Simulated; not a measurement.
# Au2Cs2N6, a composed functional: a self-consistent calculation at fixed positions

Program: an electronic-structure code (development build), plane waves with its own PAW datasets. The cell is a known structure type with other elements put in, at an estimated volume. It was generated, and needn't be a real material.

## Input

Lengths are in Å, energies in eV and positions fractional. Keys for the starting density, mixing and convergence are left out.

```yaml
crystal:
  lattice:
    - [2.660725, 3.129726, 4.657428]
    - [2.660725, -3.129726, 4.657428]
    - [6.885239, 0.0, 0.0]
  atoms:
    - { symbol: Au, position: [0.0, 0.0, 0.0] }
    - { symbol: Au, position: [0.5, 0.5, 0.5] }
    - { symbol: Cs, position: [0.7328, 0.7328, 0.7643] }
    - { symbol: Cs, position: [0.2672, 0.2672, 0.2357] }
    - { symbol: "N", position: [0.27012, 0.80132, 0.18228] }
    - { symbol: "N", position: [0.19868, 0.72988, 0.81772] }
    - { symbol: "N", position: [0.72988, 0.19868, 0.81772] }
    - { symbol: "N", position: [0.80132, 0.27012, 0.18228] }
    - { symbol: "N", position: [0.71716, 0.71716, 0.35074] }
    - { symbol: "N", position: [0.28284, 0.28284, 0.64926] }
kpoints:
  mp_grid: { grid: [4, 4, 3], shift: [0.5, 0.5, 0.5] }
magnetization:
  spin_polarized: false
scf:
  occupations: { method: fermi_dirac }
  lower_state_search: "off"
hamiltonian:
  pseudopotentials: { kind: paw }
  xc: { exchange: r2scan, correlation: pbe }
basis:
  ecutwfc: 500
```

## Result

- Free energy: -39978.6479 eV per cell, -3997.8648 eV per atom (its zero depends on the PAW datasets)
- Energy extrapolated to zero smearing: -39978.3629 eV per cell
- Valence electrons: 86
- k-points at the start of the run: 16
- Spin: not polarised

Electrons near each atom are the smooth valence density's integral over a sphere (radii in Å: Au 1.40, Cs 1.40, N 1.02). The spheres may overlap, only waves up to 11 Å⁻¹ are summed, and the values aren't ionic charges.

| Atom | Electrons |
|---|---|
| Au 1 | 17.94 |
| Au 2 | 17.74 |
| Cs 3 | 6.70 |
| Cs 4 | 6.70 |
| N 5 | 4.39 |
| N 6 | 4.39 |
| N 7 | 4.39 |
| N 8 | 4.39 |
| N 9 | 4.42 |
| N 10 | 4.42 |

Long-wave Fourier components of the smooth valence density, as its integral over the cell times exp(-iG·r), in electrons:

| h k l | d, Å | Re | Im |
|---|---|---|---|
| 0 0 1 | 5.978 | 3.30 | 0.00 |
| 0 1 0 | 5.195 | -1.45 | 0.00 |
| 1 0 0 | 5.195 | -1.45 | 0.00 |
| 1 1 1 | 5.100 | 2.98 | 0.00 |
| 1 1 0 | 4.657 | 27.1 | 0.00 |
| 0 1 1 | 4.602 | 27.3 | 0.00 |
| 1 0 1 | 4.602 | 27.3 | 0.00 |
| 0 1 -1 | 3.474 | 29.3 | 0.00 |
| 1 0 -1 | 3.474 | 29.3 | 0.00 |
| 1 1 2 | 3.395 | 24.3 | 0.00 |
| 1 -1 0 | 3.130 | 23.8 | 0.00 |
| 1 2 1 | 3.104 | 22.9 | 0.00 |
| 2 1 1 | 3.104 | 22.9 | 0.00 |
| 1 1 -1 | 3.019 | 13.9 | 0.00 |

This state isn't known to be the ground state.
